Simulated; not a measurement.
# O9Nd3Cr3, revPBE: a self-consistent calculation at fixed positions

Program: an electronic-structure code (development build), plane waves with its own PAW datasets. The cell is a slab in vacuum. It was generated, and needn't be a real material.

## Input

Lengths are in Å, energies in eV and positions fractional. Keys for the starting density, mixing and convergence are left out.

```yaml
crystal:
  lattice:
    - [3.821061, 0.0, 0.0]
    - [0.044798, -3.785131, 0.0]
    - [0.0, 0.0, 22.507868]
  atoms:
    - { symbol: O, position: [0.528941, 0.000349, 0.04457] }
    - { symbol: O, position: [0.515023, 0.00914, 0.211435] }
    - { symbol: O, position: [0.528852, 0.009706, 0.379338] }
    - { symbol: O, position: [0.025966, 0.474065, 0.042409] }
    - { symbol: O, position: [0.988021, 0.53534, 0.212164] }
    - { symbol: O, position: [0.060381, 0.469091, 0.380827] }
    - { symbol: O, position: [0.524448, 0.483178, 0.130148] }
    - { symbol: O, position: [0.525518, 0.495679, 0.29519] }
    - { symbol: O, position: [0.543437, 0.519622, 0.467602] }
    - { symbol: Nd, position: [0.042739, 0.984449, 0.128868] }
    - { symbol: Nd, position: [0.040499, 0.01336, 0.293953] }
    - { symbol: Nd, position: [0.012857, 0.007909, 0.464914] }
    - { symbol: Cr, position: [0.503733, 0.515774, 0.037928] }
    - { symbol: Cr, position: [0.50113, 0.470099, 0.214002] }
    - { symbol: Cr, position: [0.556315, 0.491758, 0.379291] }
kpoints:
  mp_grid: { grid: [5, 5, 1], shift: [0.5, 0.0, 0.0] }
magnetization:
  spin_polarized: false
scf:
  occupations: { method: methfessel_paxton, width: 0.0313 }
  lower_state_search: "off"
hamiltonian:
  pseudopotentials: { kind: paw }
  xc: revpbe
basis:
  ecutwfc: 420
```

## Result

- Free energy: -37280.8395 eV per cell, -2485.3893 eV per atom (its zero depends on the PAW datasets)
- Energy extrapolated to zero smearing: -37280.8391 eV per cell
- Valence electrons: 138
- k-points at the start of the run: 13
- Spin: not polarised

Electrons near each atom are the smooth valence density's integral over a sphere (radii in Å: O 0.95, Nd 1.40, Cr 1.40). The spheres may overlap, only waves up to 11 Å⁻¹ are summed, and the values aren't ionic charges.

| Atom | Electrons |
|---|---|
| O 1 | 5.68 |
| O 2 | 5.79 |
| O 3 | 5.75 |
| O 4 | 5.66 |
| O 5 | 5.75 |
| O 6 | 5.74 |
| O 7 | 5.70 |
| O 8 | 5.78 |
| O 9 | 5.61 |
| Nd 10 | 11.44 |
| Nd 11 | 11.51 |
| Nd 12 | 11.48 |
| Cr 13 | 14.20 |
| Cr 14 | 15.26 |
| Cr 15 | 14.87 |

Long-wave Fourier components of the smooth valence density, as the integral over the cell of the density times exp(-iG·r), in electrons:

| h k l | d, Å | Re | Im |
|---|---|---|---|
| 0 0 1 | 22.508 | 1.06 | -86.9 |
| 0 0 2 | 11.254 | 1.09 | 0.65 |
| 0 0 3 | 7.503 | 3.03 | -27.4 |
| 0 0 4 | 5.627 | 4.59 | 1.21 |
| 0 0 5 | 4.502 | 13.5 | -20.6 |
| 1 0 0 | 3.821 | -21.6 | 1.90 |
| 0 1 0 | 3.785 | -21.2 | -3.14 |
| 1 0 1 | 3.767 | -6.34 | 11.0 |
| 1 0 -1 | 3.767 | -7.67 | -16.6 |
| 0 0 6 | 3.751 | 1.02 | -21.6 |
| 0 1 1 | 3.733 | -9.17 | 14.7 |
| 0 1 -1 | 3.733 | -3.34 | -11.7 |
| 1 0 2 | 3.618 | -3.04 | 1.05 |
| 1 0 -2 | 3.618 | 3.09 | 1.74 |

This state isn't known to be the ground state. Spin polarisation was switched off, and a magnetic state may lie much lower.
